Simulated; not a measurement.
# Os3BaB2, PBE with spin-orbit coupling: a self-consistent calculation at fixed positions

Program: an electronic-structure code (development build), plane waves with its own PAW datasets. The cell is a known structure type with other elements put in, then strained and with its atoms displaced. It was generated, and needn't be a real material.

## Input

Lengths are in Å, energies in eV and positions fractional. Keys for the starting density, mixing and convergence are left out.

```yaml
crystal:
  lattice:
    - [2.772716, 4.790083, -0.044096]
    - [-2.678355, 4.735604, -0.023387]
    - [-0.012275, -0.023095, 3.294371]
  atoms:
    - { symbol: Os, position: [0.512873, 0.481933, 0.486482] }
    - { symbol: Os, position: [0.496205, 0.005886, 0.503197] }
    - { symbol: Os, position: [0.967962, 0.515985, 0.511415] }
    - { symbol: Ba, position: [0.01763, 0.995081, 0.967237] }
    - { symbol: B, position: [0.316502, 0.338673, 0.980027] }
    - { symbol: B, position: [0.671761, 0.65397, 0.987437] }
kpoints:
  mp_grid: { grid: [4, 4, 6], shift: [0.5, 0.5, 0.5] }
magnetization:
  noncollinear: true
  spin_orbit: true
scf:
  occupations: { method: fermi_dirac }
hamiltonian:
  pseudopotentials: { kind: paw_fr }
  xc: pbe
basis:
  ecutwfc: 420
```

## Result

- Free energy: -40505.9044 eV per cell, -6750.9841 eV per atom (its zero depends on the PAW datasets)
- Energy extrapolated to zero smearing: -40505.8254 eV per cell
- Valence electrons: 64
- k-points at the start of the run: 48
- Spin: spinor wavefunctions, with every site's spin moment under 0.01 μB

Electrons near each atom are the smooth valence density's integral over a sphere (radii in Å: Os 1.40, Ba 1.40, B 1.15). The spheres may overlap, only waves up to 11 Å⁻¹ are summed, and the values aren't ionic charges.

| Atom | Electrons |
|---|---|
| Os 1 | 15.06 |
| Os 2 | 15.06 |
| Os 3 | 15.16 |
| Ba 4 | 7.66 |
| B 5 | 2.99 |
| B 6 | 3.14 |

Long-wave Fourier components of the smooth valence density, as its integral over the cell times exp(-iG·r), in electrons:

| h k l | d, Å | Re | Im |
|---|---|---|---|
| 1 0 0 | 4.771 | -8.38 | 2.48 |
| 1 1 0 | 4.762 | -8.40 | -1.35 |
| 0 1 0 | 4.690 | -8.44 | -0.48 |
| 0 0 1 | 3.294 | -22.5 | 1.27 |
| 2 1 0 | 2.767 | -2.90 | -2.38 |
| 1 0 -1 | 2.728 | 9.93 | -4.03 |
| 1 1 -1 | 2.727 | 9.58 | 1.18 |
| 1 -1 0 | 2.725 | -3.05 | -4.92 |
| 1 2 0 | 2.720 | -3.16 | -0.67 |
| 0 1 -1 | 2.696 | 9.42 | -0.21 |
| 0 1 1 | 2.695 | 9.23 | 1.15 |
| 1 0 1 | 2.694 | 9.85 | -0.88 |
| 1 1 1 | 2.692 | 9.57 | -0.87 |
| 2 0 0 | 2.386 | 20.6 | 1.52 |

This state isn't known to be the ground state.
